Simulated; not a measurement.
# TaCuN2, PBE with spin-orbit coupling: a self-consistent calculation at fixed positions

Program: an electronic-structure code (development build), plane waves with its own PAW datasets. The cell is strained, with displaced atoms. It was generated, and needn't be a real material.

## Input

Lengths are in Å, energies in eV and positions fractional. Keys for the starting density, mixing and convergence are left out.

```yaml
crystal:
  lattice:
    - [3.277277, -0.083284, -0.054168]
    - [-1.710765, 2.716504, -0.008934]
    - [-0.052317, -1.860325, 6.081116]
  atoms:
    - { symbol: Ta, position: [0.475892, 0.987296, 0.481804] }
    - { symbol: Cu, position: [0.0096, 0.988303, 0.991351], spin: 1, spin_axis: [-0.00823, -0.29253, 0.95622] }
    - { symbol: "N", position: [0.154927, 0.271351, 0.383317] }
    - { symbol: "N", position: [0.906062, 0.780884, 0.62942] }
kpoints:
  mp_grid: { grid: [7, 7, 3], shift: [0.0, 0.5, 0.0] }
magnetization:
  noncollinear: true
  spin_orbit: true
scf:
  occupations: { method: cold, width: 0.2108 }
hamiltonian:
  pseudopotentials: { kind: paw_fr }
  xc: pbe
basis:
  ecutwfc: 420
```

## Result

- Free energy: -17347.2461 eV per cell, -4336.8115 eV per atom (its zero depends on the PAW datasets)
- Energy extrapolated to zero smearing: -17347.2461 eV per cell
- Valence electrons: 42
- k-points at the start of the run: 147
- Spin: spinor wavefunctions, with every site's spin moment under 0.01 μB

Electrons near each atom are the smooth valence density's integral over a sphere (radii in Å: Ta 1.40, Cu 1.40, N 1.02). The spheres may overlap, only waves up to 11 Å⁻¹ are summed, and the values aren't ionic charges.

| Atom | Electrons |
|---|---|
| Ta 1 | 12.40 |
| Cu 2 | 18.10 |
| N 3 | 5.33 |
| N 4 | 5.10 |

Long-wave Fourier components of the smooth valence density, as its integral over the cell times exp(-iG·r), in electrons:

| h k l | d, Å | Re | Im |
|---|---|---|---|
| 0 0 1 | 6.053 | 0.40 | 0.06 |
| 0 0 2 | 3.026 | 21.1 | 3.09 |
| 1 -1 0 | 2.831 | 12.8 | -2.45 |
| 1 -1 1 | 2.715 | 19.2 | -0.05 |
| 1 0 0 | 2.680 | 12.5 | -2.60 |
| 0 1 -1 | 2.654 | 12.3 | -0.07 |
| 1 0 -1 | 2.643 | 19.0 | -1.29 |
| 0 1 0 | 2.544 | 18.7 | 1.33 |
| 1 -1 -1 | 2.436 | 12.1 | -2.68 |
| 0 1 -2 | 2.330 | 12.0 | -0.66 |
| 1 0 1 | 2.295 | 11.8 | 2.33 |
| 1 -1 2 | 2.230 | 4.79 | -1.22 |
| 1 0 -2 | 2.227 | 4.41 | -1.37 |
| 0 1 1 | 2.124 | 4.71 | 1.47 |

This state isn't known to be the ground state.
